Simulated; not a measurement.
# Ge4Rh4, PBEsol with spin-orbit coupling: a self-consistent calculation at fixed positions

Program: an electronic-structure code (development build), plane waves with its own PAW datasets. The cell is a known structure type with other elements put in, at an estimated volume. It was generated, and needn't be a real material.

## Input

Lengths are in Å, energies in eV and positions fractional. Keys for the starting density, mixing and convergence are left out.

```yaml
crystal:
  lattice:
    - [4.67852335, 0.0, 0.0]
    - [0.0, 4.67852335, 0.0]
    - [0.0, 0.0, 4.67852335]
  atoms:
    - { symbol: Ge, position: [0.841, 0.841, 0.841] }
    - { symbol: Ge, position: [0.659, 0.159, 0.341] }
    - { symbol: Ge, position: [0.341, 0.659, 0.159] }
    - { symbol: Ge, position: [0.159, 0.341, 0.659] }
    - { symbol: Rh, position: [0.142, 0.142, 0.142], spin: 1, spin_axis: [0.0, 0.0, 1.0] }
    - { symbol: Rh, position: [0.358, 0.858, 0.642], spin: 1, spin_axis: [0.0, 0.0, 1.0] }
    - { symbol: Rh, position: [0.642, 0.358, 0.858], spin: 1, spin_axis: [0.0, 0.0, 1.0] }
    - { symbol: Rh, position: [0.858, 0.642, 0.358], spin: 1, spin_axis: [0.0, 0.0, 1.0] }
kpoints:
  mp_grid: { grid: [4, 4, 4], shift: [0.5, 0.5, 0.5] }
magnetization:
  noncollinear: true
  spin_orbit: true
scf:
  occupations: { method: cold, width: 0.0336 }
hamiltonian:
  pseudopotentials: { kind: paw_fr }
  xc: pbesol
basis:
  ecutwfc: 420
```

## Result

- Free energy: -42380.1375 eV per cell, -5297.5172 eV per atom (its zero depends on the PAW datasets)
- Energy extrapolated to zero smearing: -42380.1375 eV per cell
- Valence electrons: 124
- k-points at the start of the run: 16
- Spin: spinor wavefunctions, with every site's spin moment under 0.01 μB

Electrons near each atom are the smooth valence density's integral over a sphere (radii in Å: Ge 1.40, Rh 1.40). The spheres may overlap, only waves up to 11 Å⁻¹ are summed, and the values aren't ionic charges.

| Atom | Electrons |
|---|---|
| Ge 1 | 13.59 |
| Ge 2 | 13.59 |
| Ge 3 | 13.59 |
| Ge 4 | 13.59 |
| Rh 5 | 16.86 |
| Rh 6 | 16.86 |
| Rh 7 | 16.86 |
| Rh 8 | 16.86 |

Long-wave Fourier components of the smooth valence density, as its integral over the cell times exp(-iG·r), in electrons:

| h k l | d, Å | Re | Im |
|---|---|---|---|
| 0 1 1 | 3.308 | 0.00 | -4.15 |
| 0 1 -1 | 3.308 | 0.00 | -4.15 |
| 1 0 1 | 3.308 | 0.00 | -4.15 |
| 1 0 -1 | 3.308 | 0.00 | 4.15 |
| 1 1 0 | 3.308 | 0.00 | -4.15 |
| 1 -1 0 | 3.308 | 0.00 | -4.15 |
| 1 1 1 | 2.701 | 15.4 | -3.18 |
| 1 1 -1 | 2.701 | 15.4 | 3.18 |
| 1 -1 1 | 2.701 | 15.4 | 3.18 |
| 1 -1 -1 | 2.701 | 15.4 | -3.18 |
| 0 0 2 | 2.339 | -20.6 | 0.00 |
| 0 2 0 | 2.339 | -20.6 | 0.00 |
| 2 0 0 | 2.339 | -20.6 | 0.00 |
| 0 1 2 | 2.092 | 0.00 | -2.61 |

This state isn't known to be the ground state.
